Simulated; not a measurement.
# Nb2Tl2Ge2, PBE: a self-consistent calculation at fixed positions

Program: an electronic-structure code (development build), plane waves with its own PAW datasets. The cell is a known structure type with other elements put in, then strained and with its atoms displaced. It was generated, and needn't be a real material.

## Input

Lengths are in Å, energies in eV and positions fractional. Keys for the starting density, mixing and convergence are left out.

```yaml
crystal:
  lattice:
    - [4.377319, 7.4e-05, 3.2e-05]
    - [7.4e-05, 4.376819, -6.0e-06]
    - [5.5e-05, -1.0e-05, 7.480423]
  atoms:
    - { symbol: Nb, position: [0.995037, 0.004264, 0.985736] }
    - { symbol: Nb, position: [0.482698, 0.566085, 0.979949] }
    - { symbol: Tl, position: [0.521839, 0.047927, 0.677469] }
    - { symbol: Tl, position: [0.023247, 0.490303, 0.344089] }
    - { symbol: Ge, position: [0.508207, 0.988502, 0.199076] }
    - { symbol: Ge, position: [0.998091, 0.500852, 0.783642] }
kpoints:
  mp_grid: { grid: [4, 4, 3], shift: [0.0, 0.0, 0.5] }
magnetization:
  spin_polarized: false
scf:
  occupations: { method: cold, width: 0.0945 }
  lower_state_search: "off"
hamiltonian:
  pseudopotentials: { kind: paw }
  xc: pbe
basis:
  ecutwfc: 420
```

## Result

- Free energy: -40581.4418 eV per cell, -6763.5736 eV per atom (its zero depends on the PAW datasets)
- Energy extrapolated to zero smearing: -40581.4409 eV per cell
- Valence electrons: 80
- k-points at the start of the run: 26
- Spin: not polarised

Electrons near each atom are the smooth valence density's integral over a sphere (radii in Å: Nb 1.40, Tl 1.40, Ge 1.40). The spheres may overlap, only waves up to 11 Å⁻¹ are summed, and the values aren't ionic charges.

| Atom | Electrons |
|---|---|
| Nb 1 | 11.31 |
| Nb 2 | 11.42 |
| Tl 3 | 11.28 |
| Tl 4 | 11.23 |
| Ge 5 | 13.05 |
| Ge 6 | 13.12 |

Long-wave Fourier components of the smooth valence density, as its integral over the cell times exp(-iG·r), in electrons:

| h k l | d, Å | Re | Im |
|---|---|---|---|
| 0 0 1 | 7.480 | 18.2 | 3.63 |
| 1 0 0 | 4.377 | 0.04 | -0.08 |
| 0 1 0 | 4.377 | 0.37 | 1.11 |
| 1 0 1 | 3.778 | -3.58 | 5.81 |
| 1 0 -1 | 3.778 | -0.46 | -6.35 |
| 0 1 -1 | 3.778 | 0.93 | 11.7 |
| 0 1 1 | 3.778 | 5.13 | -1.90 |
| 0 0 2 | 3.740 | -10.4 | 2.72 |
| 1 1 0 | 3.095 | -19.6 | 1.26 |
| 1 -1 0 | 3.095 | -20.7 | 5.30 |
| 1 1 1 | 2.860 | 11.8 | -2.35 |
| 1 1 -1 | 2.860 | 15.6 | -4.70 |
| 1 -1 1 | 2.860 | 16.2 | 4.12 |
| 1 -1 -1 | 2.860 | 10.4 | 3.19 |

This state isn't known to be the ground state.
